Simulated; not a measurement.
# NdNi5, r2SCAN: a self-consistent calculation at fixed positions

Program: an electronic-structure code (development build), plane waves with its own PAW datasets. The cell matches entry 1537879 of the Crystallography Open Database, at 1.022 times its volume per atom.

## Input

Lengths are in Å, energies in eV and positions fractional. Keys for the starting density, mixing and convergence are left out.

```yaml
crystal:
  lattice:
    - [4.99224728, 0.0, 0.0]
    - [-2.49612364, 4.32341105, 0.0]
    - [0.0, 0.0, 4.00507974]
  atoms:
    - { symbol: Nd, position: [0.0, 0.0, 0.0], spin: 3.0 }
    - { symbol: Ni, position: [0.3333, 0.6667, 0.0], spin: -2.0 }
    - { symbol: Ni, position: [0.6666, 0.3333, 0.0], spin: 2.0 }
    - { symbol: Ni, position: [0.5, 0.0, 0.5], spin: -2.0 }
    - { symbol: Ni, position: [0.5, 0.5, 0.5], spin: 2.0 }
    - { symbol: Ni, position: [0.0, 0.5, 0.5], spin: -2.0 }
kpoints:
  mp_grid: { grid: [4, 4, 5], shift: [0.0, 0.0, 0.0] }
magnetization:
  spin_polarized: true
scf:
  occupations: { method: fermi_dirac }
hamiltonian:
  pseudopotentials: { kind: paw }
  xc: r2scan
basis:
  ecutwfc: 500
```

## Result

- Free energy: -36573.2179 eV per cell, -6095.5363 eV per atom (its zero depends on the PAW datasets)
- Energy extrapolated to zero smearing: -36573.1280 eV per cell
- Valence electrons: 104
- k-points at the start of the run: 30
- Spin: collinear
- Total spin moment of the cell: about 1.0 μB

Electrons near each atom are the smooth valence density's integral over a sphere (radii in Å: Nd 1.40, Ni 1.38). The spheres may overlap, only waves up to 11 Å⁻¹ are summed, and the values aren't ionic charges. The spin moments are the program's own, from other spheres that don't overlap.

| Atom | Electrons | Spin moment, μB |
|---|---|---|
| Nd 1 | 11.52 | 3.15 |
| Ni 2 | 17.83 | -0.49 |
| Ni 3 | 17.83 | -0.49 |
| Ni 4 | 17.87 | -0.58 |
| Ni 5 | 17.87 | -0.59 |
| Ni 6 | 17.87 | -0.59 |

Long-wave Fourier components of the smooth valence density, as its integral over the cell times exp(-iG·r), in electrons:

| h k l | d, Å | Re | Im |
|---|---|---|---|
| 1 0 0 | 4.323 | -21.9 | 0.00 |
| 1 -1 0 | 4.323 | -21.9 | 0.00 |
| 0 1 0 | 4.323 | -21.9 | 0.00 |
| 0 0 1 | 4.005 | -6.39 | 0.00 |
| 1 0 1 | 2.938 | 6.36 | 0.00 |
| 1 0 -1 | 2.938 | 6.36 | 0.00 |
| 1 -1 1 | 2.938 | 6.35 | 0.00 |
| 1 -1 -1 | 2.938 | 6.35 | 0.00 |
| 0 1 1 | 2.938 | 6.36 | 0.00 |
| 0 1 -1 | 2.938 | 6.36 | 0.00 |
| 2 -1 0 | 2.496 | 17.2 | 0.02 |
| 1 1 0 | 2.496 | 17.2 | 0.01 |
| 1 -2 0 | 2.496 | 17.2 | 0.01 |
| 2 0 0 | 2.162 | 26.0 | -0.01 |

This state isn't known to be the ground state. An open f shell has many self-consistent states, and a run often ends in a higher one.
